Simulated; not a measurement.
# Sn4Zr2, PBEsol: a self-consistent calculation at fixed positions

Program: an electronic-structure code (development build), plane waves with its own PAW datasets. The cell is a known structure type with other elements put in, at an estimated volume, with no exact symmetry. It was generated, and needn't be a real material.

## Input

Lengths are in Å, energies in eV and positions fractional. Keys for the starting density, mixing and convergence are left out.

```yaml
crystal:
  lattice:
    - [4.21834805, 0.07434342, -0.10990202]
    - [1.9622739, -8.1290156, -0.11026829]
    - [0.10907013, -0.02778257, -4.07017299]
  atoms:
    - { symbol: Sn, position: [0.756235, 0.503537, 0.805554] }
    - { symbol: Sn, position: [0.264756, 0.490606, 0.309073] }
    - { symbol: Zr, position: [0.08512, 0.806848, 0.708869] }
    - { symbol: Zr, position: [0.905889, 0.241962, 0.271232] }
    - { symbol: Sn, position: [0.461873, 0.140388, 0.732165] }
    - { symbol: Sn, position: [0.590366, 0.89925, 0.290252] }
kpoints:
  mp_grid: { grid: [5, 3, 5], shift: [0.5, 0.0, 0.0] }
magnetization:
  spin_polarized: false
scf:
  occupations: { method: fermi_dirac }
  lower_state_search: "off"
hamiltonian:
  pseudopotentials: { kind: paw }
  xc: pbesol
basis:
  ecutwfc: 420
```

## Result

- Free energy: -32058.0133 eV per cell, -5343.0022 eV per atom (its zero depends on the PAW datasets)
- Energy extrapolated to zero smearing: -32057.9783 eV per cell
- Valence electrons: 80
- k-points at the start of the run: 38
- Spin: not polarised

Electrons near each atom are the smooth valence density's integral over a sphere (radii in Å: Sn 1.40, Zr 1.40). The spheres may overlap, only waves up to 11 Å⁻¹ are summed, and the values aren't ionic charges.

| Atom | Electrons |
|---|---|
| Sn 1 | 12.42 |
| Sn 2 | 12.44 |
| Zr 3 | 9.97 |
| Zr 4 | 10.10 |
| Sn 5 | 12.44 |
| Sn 6 | 12.47 |

Long-wave Fourier components of the smooth valence density, as its integral over the cell times exp(-iG·r), in electrons:

| h k l | d, Å | Re | Im |
|---|---|---|---|
| 0 1 0 | 8.162 | -2.86 | -3.45 |
| 1 0 0 | 4.114 | -5.56 | 3.55 |
| 0 2 0 | 4.081 | 7.39 | 4.88 |
| 0 0 1 | 4.066 | -7.00 | 0.07 |
| 1 1 0 | 4.043 | -7.66 | 4.01 |
| 0 1 1 | 3.661 | -4.75 | -0.51 |
| 0 1 -1 | 3.618 | -1.50 | -1.69 |
| 1 -1 0 | 3.390 | -10.6 | -0.65 |
| 1 2 0 | 3.274 | -13.2 | 5.12 |
| 1 0 1 | 2.964 | -1.93 | 4.94 |
| 1 1 1 | 2.949 | 2.46 | -4.88 |
| 0 2 1 | 2.902 | 13.5 | -4.60 |
| 0 2 -1 | 2.859 | -10.8 | -0.05 |
| 1 0 -1 | 2.825 | 3.97 | 5.09 |

This state isn't known to be the ground state.
